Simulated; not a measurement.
# Cs2Br6Re, a composed functional: a self-consistent calculation at fixed positions

Program: an electronic-structure code (development build), plane waves with its own PAW datasets. The cell is a known structure type with other elements put in, then strained and with its atoms displaced. It was generated, and needn't be a real material.

## Input

Lengths are in Å, energies in eV and positions fractional. Keys for the starting density, mixing and convergence are left out.

```yaml
crystal:
  lattice:
    - [0.13203, 5.477524, 5.411584]
    - [5.282398, 0.213311, 5.330303]
    - [5.430543, 5.544388, 0.065166]
  atoms:
    - { symbol: Cs, position: [0.24793, 0.209908, 0.268216] }
    - { symbol: Cs, position: [0.735456, 0.721736, 0.738303] }
    - { symbol: Br, position: [0.784571, 0.212599, 0.246919] }
    - { symbol: Br, position: [0.191754, 0.775064, 0.255557] }
    - { symbol: Br, position: [0.243209, 0.788133, 0.735531] }
    - { symbol: Br, position: [0.754643, 0.195747, 0.796439] }
    - { symbol: Br, position: [0.234124, 0.235617, 0.780869] }
    - { symbol: Br, position: [0.785091, 0.751916, 0.224438] }
    - { symbol: Re, position: [0.98741, 0.03203, 0.003074] }
kpoints:
  mp_grid: { grid: [3, 3, 3], shift: [0.0, 0.5, 0.5] }
magnetization:
  spin_polarized: false
scf:
  occupations: { method: fermi_dirac }
  lower_state_search: "off"
hamiltonian:
  pseudopotentials: { kind: paw }
  xc:
    exchange: { pbe: { weight: 1.0, kappa: 1.178, mu: 0.121 } }
    correlation: pbe
basis:
  ecutwfc: 420
```

## Result

- Free energy: -38256.8148 eV per cell, -4250.7572 eV per atom (its zero depends on the PAW datasets)
- Energy extrapolated to zero smearing: -38256.6352 eV per cell
- Valence electrons: 75
- k-points at the start of the run: 14
- Spin: not polarised

Electrons near each atom are the smooth valence density's integral over a sphere (radii in Å: Cs 1.40, Br 1.40, Re 1.40). The spheres may overlap, only waves up to 11 Å⁻¹ are summed, and the values aren't ionic charges.

| Atom | Electrons |
|---|---|
| Cs 1 | 6.69 |
| Cs 2 | 6.69 |
| Br 3 | 6.28 |
| Br 4 | 6.15 |
| Br 5 | 6.07 |
| Br 6 | 6.15 |
| Br 7 | 6.15 |
| Br 8 | 6.09 |
| Re 9 | 13.73 |

Long-wave Fourier components of the smooth valence density, as the integral over the cell of the density times exp(-iG·r), in electrons:

| h k l | d, Å | Re | Im |
|---|---|---|---|
| 1 1 1 | 6.326 | 16.1 | -1.29 |
| 0 0 1 | 6.226 | 14.6 | -0.50 |
| 1 0 0 | 6.122 | 17.6 | 1.03 |
| 0 1 0 | 6.000 | 18.8 | -1.94 |
| 1 0 1 | 5.397 | 11.0 | -0.86 |
| 1 1 0 | 5.337 | 10.6 | -2.72 |
| 0 1 1 | 5.285 | 10.4 | -6.06 |
| 1 1 2 | 3.879 | 10.4 | 0.26 |
| 2 1 1 | 3.848 | 10.9 | -0.30 |
| 1 0 -1 | 3.763 | 10.5 | 5.66 |
| 1 2 1 | 3.748 | 9.15 | 2.19 |
| 0 1 -1 | 3.744 | 10.7 | -2.57 |
| 1 -1 0 | 3.681 | 11.1 | 0.66 |
| 2 1 2 | 3.318 | 4.26 | -1.42 |

This state isn't known to be the ground state.
